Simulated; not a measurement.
# CuNiSb2, a composed functional: a self-consistent calculation at fixed positions

Program: an electronic-structure code (development build), plane waves with its own PAW datasets. The cell matches entry 9014572 of the Crystallography Open Database, at 1.038 times its volume per atom.

## Input

Lengths are in Å, energies in eV and positions fractional. Keys for the starting density, mixing and convergence are left out.

```yaml
crystal:
  lattice:
    - [4.10103, 0.0, 0.0]
    - [-2.050515, 3.551597, 0.0]
    - [0.0, 0.0, 5.201657]
  atoms:
    - { symbol: Cu, position: [0.0, 0.0, 0.0] }
    - { symbol: Ni, position: [0.0, 0.0, 0.5] }
    - { symbol: Sb, position: [0.33333, 0.66667, 0.2703] }
    - { symbol: Sb, position: [0.66667, 0.33333, 0.7297] }
kpoints:
  mp_grid: { grid: [5, 5, 4], shift: [0.0, 0.0, 0.0] }
magnetization:
  spin_polarized: false
scf:
  occupations: { method: gaussian, width: 0.0502 }
  lower_state_search: "off"
hamiltonian:
  pseudopotentials: { kind: paw }
  xc:
    exchange: { pbe: { weight: 1.0, kappa: 0.715, mu: 0.1991 } }
    correlation: pbesol
basis:
  ecutwfc: 420
```

## Result

- Free energy: -25406.4348 eV per cell, -6351.6087 eV per atom (its zero depends on the PAW datasets)
- Energy extrapolated to zero smearing: -25406.4336 eV per cell
- Valence electrons: 67
- k-points at the start of the run: 17
- Spin: not polarised

Electrons near each atom are the smooth valence density's integral over a sphere (radii in Å: Cu 1.40, Ni 1.38, Sb 1.40). The spheres may overlap, only waves up to 11 Å⁻¹ are summed, and the values aren't ionic charges.

| Atom | Electrons |
|---|---|
| Cu 1 | 18.62 |
| Ni 2 | 17.83 |
| Sb 3 | 13.09 |
| Sb 4 | 13.09 |

Long-wave Fourier components of the smooth valence density, as its integral over the cell times exp(-iG·r), in electrons:

| h k l | d, Å | Re | Im |
|---|---|---|---|
| 0 0 1 | 5.202 | -2.16 | 0.00 |
| 1 0 0 | 3.552 | 20.2 | 0.00 |
| 1 -1 0 | 3.552 | 20.2 | 0.00 |
| 0 1 0 | 3.552 | 20.2 | 0.00 |
| 1 0 1 | 2.933 | -12.9 | 0.00 |
| 1 0 -1 | 2.933 | 16.9 | 0.00 |
| 1 -1 1 | 2.933 | 16.9 | 0.00 |
| 1 -1 -1 | 2.933 | -12.9 | 0.00 |
| 0 1 1 | 2.933 | 16.9 | 0.00 |
| 0 1 -1 | 2.933 | -12.9 | 0.00 |
| 0 0 2 | 2.601 | 11.1 | 0.00 |
| 0 1 2 | 2.098 | 25.9 | 0.00 |
| 0 1 -2 | 2.098 | 31.3 | 0.00 |
| 1 0 2 | 2.098 | 31.3 | 0.00 |

This state isn't known to be the ground state.
